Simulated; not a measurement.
# Mo4Pd12, r2SCAN: a self-consistent calculation at fixed positions

Program: an electronic-structure code (development build), plane waves with its own PAW datasets. The cell is a slab in vacuum. It was generated, and needn't be a real material.

## Input

Lengths are in Å, energies in eV and positions fractional. Keys for the starting density, mixing and convergence are left out.

```yaml
crystal:
  lattice:
    - [3.837461, 0.0, 0.0]
    - [-0.037571, -3.560118, 0.0]
    - [0.0, 0.0, 30.62973341]
  atoms:
    - { symbol: Mo, position: [0.980794, 0.994955, 0.27913738] }
    - { symbol: Mo, position: [0.962026, 0.995881, 0.40648521] }
    - { symbol: Mo, position: [0.900067, 0.978769, 0.52237097] }
    - { symbol: Mo, position: [0.836882, 0.025739, 0.65668204] }
    - { symbol: Pd, position: [0.464996, 0.036097, 0.34417094] }
    - { symbol: Pd, position: [0.415408, 0.017902, 0.46724306] }
    - { symbol: Pd, position: [0.356716, 0.031509, 0.59301665] }
    - { symbol: Pd, position: [0.338337, 0.013425, 0.71876777] }
    - { symbol: Pd, position: [0.974099, 0.498614, 0.34072031] }
    - { symbol: Pd, position: [0.926555, 0.500994, 0.46332295] }
    - { symbol: Pd, position: [0.923177, 0.497762, 0.58999754] }
    - { symbol: Pd, position: [0.848892, 0.526801, 0.72249187] }
    - { symbol: Pd, position: [0.498747, 0.470309, 0.27750813] }
    - { symbol: Pd, position: [0.391935, 0.516318, 0.40237142] }
    - { symbol: Pd, position: [0.424563, 0.525013, 0.52891741] }
    - { symbol: Pd, position: [0.342169, 0.441999, 0.65661076] }
kpoints:
  mp_grid: { grid: [5, 5, 1], shift: [0.5, 0.5, 0.0] }
magnetization:
  spin_polarized: false
scf:
  occupations: { method: fermi_dirac }
  lower_state_search: "off"
hamiltonian:
  pseudopotentials: { kind: paw }
  xc: r2scan
efield:
  axis: 3
  dipole_correction: true
basis:
  ecutwfc: 500
```

## Result

- Free energy: -103689.0444 eV per cell, -6480.5653 eV per atom (its zero depends on the PAW datasets)
- Energy extrapolated to zero smearing: -103688.7126 eV per cell
- Valence electrons: 272
- k-points at the start of the run: 13
- Spin: not polarised

Electrons near each atom are the smooth valence density's integral over a sphere (radii in Å: Mo 1.40, Pd 1.40). The spheres may overlap, only waves up to 11 Å⁻¹ are summed, and the values aren't ionic charges.

| Atom | Electrons |
|---|---|
| Mo 1 | 12.62 |
| Mo 2 | 13.12 |
| Mo 3 | 13.00 |
| Mo 4 | 12.84 |
| Pd 5 | 17.85 |
| Pd 6 | 17.98 |
| Pd 7 | 17.84 |
| Pd 8 | 17.54 |
| Pd 9 | 17.89 |
| Pd 10 | 18.04 |
| Pd 11 | 17.81 |
| Pd 12 | 17.44 |
| Pd 13 | 17.58 |
| Pd 14 | 18.03 |
| Pd 15 | 17.86 |
| Pd 16 | 17.94 |

Long-wave Fourier components of the smooth valence density, as its integral over the cell times exp(-iG·r), in electrons:

| h k l | d, Å | Re | Im |
|---|---|---|---|
| 0 0 1 | 30.630 | -172 | -0.65 |
| 0 0 2 | 15.315 | -1.20 | 3.49 |
| 0 0 3 | 10.210 | 55.7 | -5.43 |
| 0 0 4 | 7.657 | 4.15 | 2.36 |
| 0 0 5 | 6.126 | -35.7 | 2.34 |
| 0 0 6 | 5.105 | -3.29 | 0.01 |
| 0 0 7 | 4.376 | 26.7 | -10.2 |
| 1 0 0 | 3.837 | -7.78 | -15.8 |
| 0 0 8 | 3.829 | 4.12 | 17.1 |
| 1 0 1 | 3.808 | 6.80 | 16.5 |
| 1 0 -1 | 3.808 | 1.28 | 8.70 |
| 1 0 2 | 3.722 | -0.34 | -4.61 |
| 1 0 -2 | 3.722 | 3.78 | -3.40 |
| 1 0 3 | 3.592 | -3.11 | -9.73 |

This state isn't known to be the ground state.
